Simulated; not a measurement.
# PrHg2, a composed functional: a self-consistent calculation at fixed positions

Program: an electronic-structure code (development build), plane waves with its own PAW datasets. The cell is a known structure type with other elements put in, then strained and with its atoms displaced. It was generated, and needn't be a real material.

## Input

Lengths are in Å, energies in eV and positions fractional. Keys for the starting density, mixing and convergence are left out.

```yaml
crystal:
  lattice:
    - [4.761508, 0.009882, -0.010915]
    - [-2.372195, 4.126275, -0.002862]
    - [-0.00809, -0.00712, 3.547085]
  atoms:
    - { symbol: Pr, position: [0.969022, 0.987832, 0.025967] }
    - { symbol: Hg, position: [0.326321, 0.680595, 0.513082] }
    - { symbol: Hg, position: [0.701985, 0.340629, 0.475963] }
kpoints:
  mp_grid: { grid: [4, 4, 5], shift: [0.5, 0.0, 0.5] }
magnetization:
  spin_polarized: false
scf:
  occupations: { method: fermi_dirac }
  lower_state_search: "off"
hamiltonian:
  pseudopotentials: { kind: paw }
  xc: { exchange: { pbe: 0.11, slater: 0.89 }, correlation: pbe }
basis:
  ecutwfc: 420
```

## Result

- Free energy: -33654.4596 eV per cell, -11218.1532 eV per atom (its zero depends on the PAW datasets)
- Energy extrapolated to zero smearing: -33654.2250 eV per cell
- Valence electrons: 53
- k-points at the start of the run: 40
- Spin: not polarised

Electrons near each atom are the smooth valence density's integral over a sphere (radii in Å: Pr 1.40, Hg 1.40). The spheres may overlap, only waves up to 11 Å⁻¹ are summed, and the values aren't ionic charges.

| Atom | Electrons |
|---|---|
| Pr 1 | 10.41 |
| Hg 2 | 18.77 |
| Hg 3 | 18.78 |

Long-wave Fourier components of the smooth valence density, as its integral over the cell times exp(-iG·r), in electrons:

| h k l | d, Å | Re | Im |
|---|---|---|---|
| 1 0 0 | 4.133 | -3.84 | 2.61 |
| 0 1 0 | 4.131 | -6.82 | 1.61 |
| 1 -1 0 | 4.118 | -11.3 | 1.38 |
| 0 0 1 | 3.547 | -21.2 | -2.10 |
| 1 0 -1 | 2.700 | 10.4 | 0.90 |
| 0 1 -1 | 2.696 | 17.6 | -0.22 |
| 1 -1 -1 | 2.690 | 20.5 | 0.38 |
| 0 1 1 | 2.686 | 13.1 | -0.69 |
| 1 -1 1 | 2.685 | 16.6 | -0.08 |
| 1 0 1 | 2.684 | 15.5 | -0.47 |
| 1 1 0 | 2.388 | 22.9 | -2.02 |
| 2 -1 0 | 2.381 | 22.2 | -0.94 |
| 1 -2 0 | 2.380 | 23.0 | 1.01 |
| 2 0 0 | 2.066 | -8.83 | 3.07 |

This state isn't known to be the ground state.
